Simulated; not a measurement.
# CrBr, r2SCAN: a self-consistent calculation at fixed positions

Program: an electronic-structure code (development build), plane waves with its own PAW datasets. The cell is a known structure type with other elements put in, at an estimated volume. It was generated, and needn't be a real material.

## Input

Lengths are in Å, energies in eV and positions fractional. Keys for the starting density, mixing and convergence are left out.

```yaml
crystal:
  lattice:
    - [0.0, 2.66068834, 2.66068834]
    - [2.66068834, 0.0, 2.66068834]
    - [2.66068834, 2.66068834, 0.0]
  atoms:
    - { symbol: Cr, position: [0.0, 0.0, 0.0] }
    - { symbol: Br, position: [0.5, 0.5, 0.5] }
kpoints:
  mp_grid: { grid: [6, 6, 6], shift: [0.0, 0.0, 0.0] }
magnetization:
  spin_polarized: false
scf:
  occupations: { method: fermi_dirac }
  lower_state_search: "off"
hamiltonian:
  pseudopotentials: { kind: paw }
  xc: r2scan
basis:
  ecutwfc: 500
```

## Result

- Free energy: -6172.8353 eV per cell, -3086.4177 eV per atom (its zero depends on the PAW datasets)
- Energy extrapolated to zero smearing: -6172.7320 eV per cell
- Valence electrons: 21
- k-points at the start of the run: 16
- Spin: not polarised

Electrons near each atom are the smooth valence density's integral over a sphere (radii in Å: Cr 1.40, Br 1.40). The spheres may overlap, only waves up to 11 Å⁻¹ are summed, and the values aren't ionic charges.

| Atom | Electrons |
|---|---|
| Cr 1 | 13.11 |
| Br 2 | 6.27 |

Long-wave Fourier components of the smooth valence density, as its integral over the cell times exp(-iG·r), in electrons:

| h k l | d, Å | Re | Im |
|---|---|---|---|
| 0 0 1 | 3.072 | 6.65 | 0.00 |
| 0 1 0 | 3.072 | 6.65 | 0.00 |
| 1 0 0 | 3.072 | 6.65 | 0.00 |
| 1 1 1 | 3.072 | 6.65 | 0.00 |
| 0 1 1 | 2.661 | 10.8 | 0.00 |
| 1 0 1 | 2.661 | 10.8 | 0.00 |
| 1 1 0 | 2.661 | 10.8 | 0.00 |
| 0 1 -1 | 1.881 | 6.85 | 0.00 |
| 1 0 -1 | 1.881 | 6.85 | 0.00 |
| 1 1 2 | 1.881 | 6.85 | 0.00 |
| 1 2 1 | 1.881 | 6.85 | 0.00 |
| 1 -1 0 | 1.881 | 6.85 | 0.00 |
| 2 1 1 | 1.881 | 6.85 | 0.00 |
| 0 1 2 | 1.605 | 5.07 | 0.00 |

This state isn't known to be the ground state.
